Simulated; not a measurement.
# ThSe, a composed functional: a self-consistent calculation at fixed positions

Program: an electronic-structure code (development build), plane waves with its own PAW datasets. The cell is a known structure type with other elements put in, at an estimated volume, with no exact symmetry. It was generated, and needn't be a real material.

## Input

Lengths are in Å, energies in eV and positions fractional. Keys for the starting density, mixing and convergence are left out.

```yaml
crystal:
  lattice:
    - [0.07974333, 2.99372219, 2.94423564]
    - [3.15754925, -0.03194794, 3.05592691]
    - [3.15883437, 3.10669857, -0.03323305]
  atoms:
    - { symbol: Th, position: [0.992037, 0.015798, 0.012862] }
    - { symbol: Se, position: [0.51959, 0.495549, 0.490887] }
kpoints:
  mp_grid: { grid: [5, 5, 5], shift: [0.5, 0.5, 0.5] }
magnetization:
  spin_polarized: false
scf:
  occupations: { method: methfessel_paxton, width: 0.0219 }
  lower_state_search: "off"
hamiltonian:
  pseudopotentials: { kind: paw }
  xc: { exchange: r2scan, correlation: pbesol }
basis:
  ecutwfc: 500
```

## Result

- Free energy: -18747.7352 eV per cell, -9373.8676 eV per atom (its zero depends on the PAW datasets)
- Energy extrapolated to zero smearing: -18747.7352 eV per cell
- Valence electrons: 28
- k-points at the start of the run: 63
- Spin: not polarised

Electrons near each atom are the smooth valence density's integral over a sphere (radii in Å: Th 1.40, Se 1.40). The spheres may overlap, only waves up to 11 Å⁻¹ are summed, and the values aren't ionic charges.

| Atom | Electrons |
|---|---|
| Th 1 | 8.50 |
| Se 2 | 15.28 |

Long-wave Fourier components of the smooth valence density, as the integral over the cell of the density times exp(-iG·r), in electrons:

| h k l | d, Å | Re | Im |
|---|---|---|---|
| 0 0 1 | 3.597 | -6.93 | -1.13 |
| 0 1 0 | 3.596 | -6.95 | -0.87 |
| 1 1 1 | 3.542 | -7.02 | -0.21 |
| 1 0 0 | 3.423 | -6.95 | 1.71 |
| 0 1 1 | 3.117 | 15.1 | 0.21 |
| 1 0 1 | 3.063 | 14.9 | -0.84 |
| 1 1 0 | 3.013 | 14.6 | -1.22 |
| 1 1 2 | 2.215 | 10.2 | -0.17 |
| 0 1 -1 | 2.202 | 10.2 | -0.28 |
| 1 2 1 | 2.196 | 10.1 | -0.44 |
| 1 -1 0 | 2.155 | 9.76 | -1.05 |
| 1 0 -1 | 2.138 | 9.60 | -1.31 |
| 2 1 1 | 2.098 | 9.37 | -1.41 |
| 1 2 2 | 1.890 | -6.52 | -0.56 |

This state isn't known to be the ground state.
